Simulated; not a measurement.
# Bi2W2O8, a composed functional: a self-consistent calculation at fixed positions

Program: an electronic-structure code (development build), plane waves with its own PAW datasets. The cell is a known structure type with other elements put in, at an estimated volume. It was generated, and needn't be a real material.

## Input

Lengths are in Å, energies in eV and positions fractional. Keys for the starting density, mixing and convergence are left out.

```yaml
crystal:
  lattice:
    - [0.0, 6.23616997, 0.0]
    - [5.89161142, -3.11808499, 0.0]
    - [2.10003042, 0.0, -4.90942354]
  atoms:
    - { symbol: Bi, position: [0.5, 0.5, 0.0] }
    - { symbol: Bi, position: [0.0, 0.5, 0.5] }
    - { symbol: W, position: [0.1879, 0.0, 0.75] }
    - { symbol: W, position: [0.8121, 0.0, 0.25] }
    - { symbol: O, position: [0.1884, 0.1932, 0.9721] }
    - { symbol: O, position: [0.9952, 0.8068, 0.5279] }
    - { symbol: O, position: [0.8116, 0.8068, 0.0279] }
    - { symbol: O, position: [0.0048, 0.1932, 0.4721] }
    - { symbol: O, position: [0.4838, 0.232, 0.5255] }
    - { symbol: O, position: [0.2518, 0.768, 0.9745] }
    - { symbol: O, position: [0.5162, 0.768, 0.4745] }
    - { symbol: O, position: [0.7482, 0.232, 0.0255] }
kpoints:
  mp_grid: { grid: [4, 4, 4], shift: [0.0, 0.5, 0.0] }
magnetization:
  spin_polarized: false
scf:
  occupations: { method: fermi_dirac }
  lower_state_search: "off"
hamiltonian:
  pseudopotentials: { kind: paw }
  xc: { exchange: { pbe: 0.48, slater: 0.52 }, correlation: lda }
basis:
  ecutwfc: 420
```

## Result

- Free energy: -49668.6382 eV per cell, -4139.0532 eV per atom (its zero depends on the PAW datasets)
- Energy extrapolated to zero smearing: -49668.5275 eV per cell
- Valence electrons: 106
- k-points at the start of the run: 22
- Spin: not polarised

Electrons near each atom are the smooth valence density's integral over a sphere (radii in Å: Bi 1.40, W 1.40, O 0.95). The spheres may overlap, only waves up to 11 Å⁻¹ are summed, and the values aren't ionic charges.

| Atom | Electrons |
|---|---|
| Bi 1 | 12.71 |
| Bi 2 | 12.71 |
| W 3 | 13.13 |
| W 4 | 13.13 |
| O 5 | 5.73 |
| O 6 | 5.73 |
| O 7 | 5.73 |
| O 8 | 5.73 |
| O 9 | 5.67 |
| O 10 | 5.67 |
| O 11 | 5.67 |
| O 12 | 5.67 |

Long-wave Fourier components of the smooth valence density, as its integral over the cell times exp(-iG·r), in electrons:

| h k l | d, Å | Re | Im |
|---|---|---|---|
| 0 1 0 | 5.417 | 8.56 | 0.00 |
| 1 -1 0 | 5.405 | 12.4 | 0.00 |
| 1 0 0 | 5.405 | 12.4 | 0.00 |
| 1 0 1 | 4.051 | 4.16 | 0.00 |
| 1 -1 -1 | 4.051 | -4.16 | 0.00 |
| 1 0 -1 | 3.324 | -31.6 | 0.00 |
| 1 -1 1 | 3.324 | 31.6 | 0.00 |
| 1 1 1 | 3.170 | 30.2 | 0.00 |
| 1 -2 -1 | 3.170 | -30.2 | 0.00 |
| 1 1 0 | 3.125 | 8.86 | 0.00 |
| 1 -2 0 | 3.125 | 8.86 | 0.00 |
| 2 -1 0 | 3.118 | -21.2 | 0.00 |
| 0 2 0 | 2.708 | -1.96 | 0.00 |
| 2 -2 0 | 2.702 | 7.20 | 0.00 |

This state isn't known to be the ground state.
